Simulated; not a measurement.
# Se6Yb2Nd2, r2SCAN: a self-consistent calculation at fixed positions

Program: an electronic-structure code (development build), plane waves with its own PAW datasets. The cell is strained, with displaced atoms. It was generated, and needn't be a real material.

## Input

Lengths are in Å, energies in eV and positions fractional. Keys for the starting density, mixing and convergence are left out.

```yaml
crystal:
  lattice:
    - [4.052317, -0.025437, -0.0512]
    - [2.067627, -6.520389, -0.107502]
    - [0.126147, -0.123779, -9.926373]
  atoms:
    - { symbol: Se, position: [0.078394, 0.830757, 0.754089] }
    - { symbol: Se, position: [0.905115, 0.166371, 0.249388] }
    - { symbol: Yb, position: [0.996071, 0.001458, 0.991055] }
    - { symbol: Yb, position: [0.998502, 0.0064, 0.488568] }
    - { symbol: Se, position: [0.344081, 0.26694, 0.932381] }
    - { symbol: Se, position: [0.673897, 0.708805, 0.441318] }
    - { symbol: Se, position: [0.676476, 0.690437, 0.06037] }
    - { symbol: Se, position: [0.325994, 0.280778, 0.556865] }
    - { symbol: Nd, position: [0.730778, 0.501293, 0.751435] }
    - { symbol: Nd, position: [0.243299, 0.515252, 0.244005] }
kpoints:
  mp_grid: { grid: [5, 3, 2], shift: [0.5, 0.0, 0.5] }
magnetization:
  spin_polarized: false
scf:
  occupations: { method: fermi_dirac }
  lower_state_search: standard
hamiltonian:
  pseudopotentials: { kind: paw }
  xc: r2scan
basis:
  ecutwfc: 500
```

## Result

- Free energy: -75184.7953 eV per cell, -7518.4795 eV per atom (its zero depends on the PAW datasets)
- Energy extrapolated to zero smearing: -75184.2827 eV per cell
- Valence electrons: 172
- k-points at the start of the run: 15
- Spin: not polarised

Electrons near each atom are the smooth valence density's integral over a sphere (radii in Å: Se 1.40, Yb 1.40, Nd 1.40). The spheres may overlap, only waves up to 11 Å⁻¹ are summed, and the values aren't ionic charges.

| Atom | Electrons |
|---|---|
| Se 1 | 15.18 |
| Se 2 | 15.19 |
| Yb 3 | 22.09 |
| Yb 4 | 22.07 |
| Se 5 | 15.15 |
| Se 6 | 15.09 |
| Se 7 | 15.12 |
| Se 8 | 15.09 |
| Nd 9 | 11.37 |
| Nd 10 | 11.37 |

Long-wave Fourier components of the smooth valence density, as its integral over the cell times exp(-iG·r), in electrons:

| h k l | d, Å | Re | Im |
|---|---|---|---|
| 0 0 1 | 9.922 | 0.60 | 0.12 |
| 0 1 0 | 6.506 | 21.5 | -0.91 |
| 0 1 1 | 5.503 | -3.82 | 1.68 |
| 0 1 -1 | 5.380 | 2.80 | -0.43 |
| 0 0 2 | 4.961 | 32.3 | 6.33 |
| 0 1 2 | 3.993 | 34.1 | 5.17 |
| 0 1 -2 | 3.898 | 32.2 | -9.12 |
| 1 1 0 | 3.881 | 23.2 | -0.81 |
| 1 0 0 | 3.855 | 33.7 | 2.51 |
| 1 1 1 | 3.654 | -6.75 | -0.96 |
| 1 0 1 | 3.613 | 12.4 | -0.76 |
| 1 1 -1 | 3.577 | 10.1 | 1.92 |
| 1 0 -1 | 3.573 | -13.3 | 2.51 |
| 0 0 3 | 3.307 | -4.41 | -0.42 |

This state isn't known to be the ground state.
